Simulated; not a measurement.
# Ru2As2, LDA: a self-consistent calculation at fixed positions

Program: an electronic-structure code (development build), plane waves with its own PAW datasets. The cell is a known structure type with other elements put in, at an estimated volume. It was generated, and needn't be a real material.

## Input

Lengths are in Å, energies in eV and positions fractional. Keys for the starting density, mixing and convergence are left out.

```yaml
crystal:
  lattice:
    - [3.835331, 0.0, 0.0]
    - [-1.917665, 3.321496, 0.0]
    - [0.0, 0.0, 4.999209]
  atoms:
    - { symbol: Ru, position: [0.0, 0.0, 0.0] }
    - { symbol: Ru, position: [0.0, 0.0, 0.5] }
    - { symbol: As, position: [0.3333, 0.6667, 0.25] }
    - { symbol: As, position: [0.6666, 0.3333, 0.75] }
kpoints:
  mp_grid: { grid: [5, 5, 4], shift: [0.0, 0.0, 0.5] }
magnetization:
  spin_polarized: false
scf:
  occupations: { method: fermi_dirac }
  lower_state_search: "off"
hamiltonian:
  pseudopotentials: { kind: paw }
  xc: lda
basis:
  ecutwfc: 420
```

## Result

- Free energy: -21064.0555 eV per cell, -5266.0139 eV per atom (its zero depends on the PAW datasets)
- Energy extrapolated to zero smearing: -21064.0028 eV per cell
- Valence electrons: 62
- k-points at the start of the run: 18
- Spin: not polarised

Electrons near each atom are the smooth valence density's integral over a sphere (radii in Å: Ru 1.40, As 1.40). The spheres may overlap, only waves up to 11 Å⁻¹ are summed, and the values aren't ionic charges.

| Atom | Electrons |
|---|---|
| Ru 1 | 15.53 |
| Ru 2 | 15.53 |
| As 3 | 14.36 |
| As 4 | 14.36 |

Long-wave Fourier components of the smooth valence density, as the integral over the cell of the density times exp(-iG·r), in electrons:

| h k l | d, Å | Re | Im |
|---|---|---|---|
| 0 1 0 | 3.321 | 10.4 | 0.00 |
| 1 0 0 | 3.321 | 10.4 | 0.00 |
| 1 -1 0 | 3.321 | 10.4 | 0.00 |
| 0 1 1 | 2.767 | 16.4 | 0.00 |
| 0 1 -1 | 2.767 | -16.4 | 0.00 |
| 1 0 1 | 2.767 | -16.4 | -0.01 |
| 1 0 -1 | 2.767 | 16.4 | 0.01 |
| 1 -1 1 | 2.767 | 16.4 | 0.01 |
| 1 -1 -1 | 2.767 | -16.4 | -0.01 |
| 0 0 2 | 2.500 | -1.62 | 0.00 |
| 0 1 2 | 1.997 | 18.6 | 0.00 |
| 0 1 -2 | 1.997 | 18.6 | 0.00 |
| 1 0 2 | 1.997 | 18.6 | 0.00 |
| 1 0 -2 | 1.997 | 18.6 | 0.00 |

This state isn't known to be the ground state.
